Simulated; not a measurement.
# Nd2PtB4Al6, PBE: a self-consistent calculation at fixed positions

Program: an electronic-structure code (development build), plane waves with its own PAW datasets. The cell is a known structure type with other elements put in, then strained and with its atoms displaced. It was generated, and needn't be a real material.

## Input

Lengths are in Å, energies in eV and positions fractional. Keys for the starting density, mixing and convergence are left out.

```yaml
crystal:
  lattice:
    - [3.921594, -0.00185, -0.001721]
    - [-1.962399, 3.414423, 0.01127]
    - [-1.968367, 1.187893, 16.043264]
  atoms:
    - { symbol: Nd, position: [0.468599, 0.569408, 0.305659] }
    - { symbol: Nd, position: [0.539819, 0.413569, 0.697754] }
    - { symbol: Pt, position: [0.989773, 0.010455, 0.000866] }
    - { symbol: B, position: [0.153438, 0.849701, 0.410282] }
    - { symbol: B, position: [0.864019, 0.139351, 0.592101] }
    - { symbol: B, position: [0.737267, 0.262385, 0.200063] }
    - { symbol: B, position: [0.27744, 0.753409, 0.799637] }
    - { symbol: Al, position: [0.824748, 0.179972, 0.442311] }
    - { symbol: Al, position: [0.175022, 0.803729, 0.553105] }
    - { symbol: Al, position: [0.69947, 0.327289, 0.040617] }
    - { symbol: Al, position: [0.348721, 0.683278, 0.960528] }
    - { symbol: Al, position: [0.021476, 0.933594, 0.15147] }
    - { symbol: Al, position: [0.94144, 0.051635, 0.851826] }
kpoints:
  mp_grid: { grid: [5, 5, 2], shift: [0.5, 0.0, 0.0] }
magnetization:
  spin_polarized: false
scf:
  occupations: { method: fermi_dirac }
  lower_state_search: "off"
hamiltonian:
  pseudopotentials: { kind: paw }
  xc: pbe
basis:
  ecutwfc: 420
```

## Result

- Free energy: -31032.6260 eV per cell, -2387.1251 eV per atom (its zero depends on the PAW datasets)
- Energy extrapolated to zero smearing: -31032.1028 eV per cell
- Valence electrons: 76
- k-points at the start of the run: 26
- Spin: not polarised

Electrons near each atom are the smooth valence density's integral over a sphere (radii in Å: Nd 1.40, Pt 1.40, B 1.15, Al 1.40). The spheres may overlap, only waves up to 11 Å⁻¹ are summed, and the values aren't ionic charges.

| Atom | Electrons |
|---|---|
| Nd 1 | 11.52 |
| Nd 2 | 11.51 |
| Pt 3 | 17.88 |
| B 4 | 2.68 |
| B 5 | 2.62 |
| B 6 | 2.55 |
| B 7 | 2.55 |
| Al 8 | 2.21 |
| Al 9 | 2.19 |
| Al 10 | 2.93 |
| Al 11 | 2.95 |
| Al 12 | 2.26 |
| Al 13 | 2.27 |

Long-wave Fourier components of the smooth valence density, as its integral over the cell times exp(-iG·r), in electrons:

| h k l | d, Å | Re | Im |
|---|---|---|---|
| 0 0 1 | 16.039 | 9.02 | -0.09 |
| 0 0 2 | 8.019 | 1.68 | 0.29 |
| 0 0 3 | 5.346 | 27.6 | -0.86 |
| 0 0 4 | 4.010 | 15.6 | -0.29 |
| 0 1 0 | 3.403 | 2.23 | -1.31 |
| 1 -1 -1 | 3.394 | 2.38 | 2.54 |
| 1 0 0 | 3.391 | 0.59 | 1.39 |
| 0 1 1 | 3.382 | 18.7 | -0.22 |
| 1 -1 0 | 3.367 | 18.3 | 1.00 |
| 1 0 -1 | 3.365 | 15.3 | 1.27 |
| 0 1 -1 | 3.279 | 9.49 | -1.13 |
| 1 -1 -2 | 3.277 | 8.89 | 2.16 |
| 1 0 1 | 3.273 | 13.3 | 0.83 |
| 0 1 2 | 3.223 | 14.0 | -0.49 |

This state isn't known to be the ground state.
